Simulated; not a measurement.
# Cs2Au2Zr2, PBEsol: a self-consistent calculation at fixed positions

Program: an electronic-structure code (development build), plane waves with its own PAW datasets. The cell is a known structure type with other elements put in, at an estimated volume, with no exact symmetry. It was generated, and needn't be a real material.

## Input

Lengths are in Å, energies in eV and positions fractional. Keys for the starting density, mixing and convergence are left out.

```yaml
crystal:
  lattice:
    - [6.15275396, 0.0241789, -0.0562697]
    - [0.02073767, 5.26921384, -0.0262479]
    - [-0.06497573, -0.03533933, 7.07319227]
  atoms:
    - { symbol: Cs, position: [0.240687, 0.49199, 0.707739] }
    - { symbol: Cs, position: [0.741588, 0.508086, 0.293598] }
    - { symbol: Au, position: [0.994677, 0.006314, 0.998829] }
    - { symbol: Au, position: [0.503466, 0.986031, 0.998162] }
    - { symbol: Zr, position: [0.249601, 0.997398, 0.294617] }
    - { symbol: Zr, position: [0.759384, 0.008567, 0.709137] }
kpoints:
  mp_grid: { grid: [3, 4, 3], shift: [0.0, 0.0, 0.5] }
magnetization:
  spin_polarized: false
scf:
  occupations: { method: fermi_dirac }
  lower_state_search: "off"
hamiltonian:
  pseudopotentials: { kind: paw }
  xc: pbesol
basis:
  ecutwfc: 420
```

## Result

- Free energy: -45437.5046 eV per cell, -7572.9174 eV per atom (its zero depends on the PAW datasets)
- Energy extrapolated to zero smearing: -45437.3306 eV per cell
- Valence electrons: 80
- k-points at the start of the run: 19
- Spin: not polarised

Electrons near each atom are the smooth valence density's integral over a sphere (radii in Å: Cs 1.40, Au 1.40, Zr 1.40). The spheres may overlap, only waves up to 11 Å⁻¹ are summed, and the values aren't ionic charges.

| Atom | Electrons |
|---|---|
| Cs 1 | 6.68 |
| Cs 2 | 6.68 |
| Au 3 | 17.97 |
| Au 4 | 17.90 |
| Zr 5 | 9.94 |
| Zr 6 | 10.01 |

Long-wave Fourier components of the smooth valence density, as its integral over the cell times exp(-iG·r), in electrons:

| h k l | d, Å | Re | Im |
|---|---|---|---|
| 0 0 1 | 7.072 | 25.6 | 0.41 |
| 1 0 0 | 6.152 | 0.64 | 0.91 |
| 0 1 0 | 5.269 | 38.4 | 0.44 |
| 1 0 -1 | 4.684 | 5.71 | 0.02 |
| 1 0 1 | 4.600 | -5.97 | 1.96 |
| 0 1 -1 | 4.245 | 26.9 | 0.46 |
| 0 1 1 | 4.205 | 28.7 | 1.09 |
| 1 1 0 | 4.017 | 0.54 | -1.12 |
| 1 -1 0 | 3.987 | 0.42 | 2.65 |
| 0 0 2 | 3.536 | 7.98 | 0.86 |
| 1 1 -1 | 3.522 | 20.6 | -0.91 |
| 1 -1 -1 | 3.479 | 20.5 | 2.90 |
| 1 -1 1 | 3.466 | -20.5 | 2.25 |
| 1 1 1 | 3.464 | -20.5 | -0.59 |

This state isn't known to be the ground state.
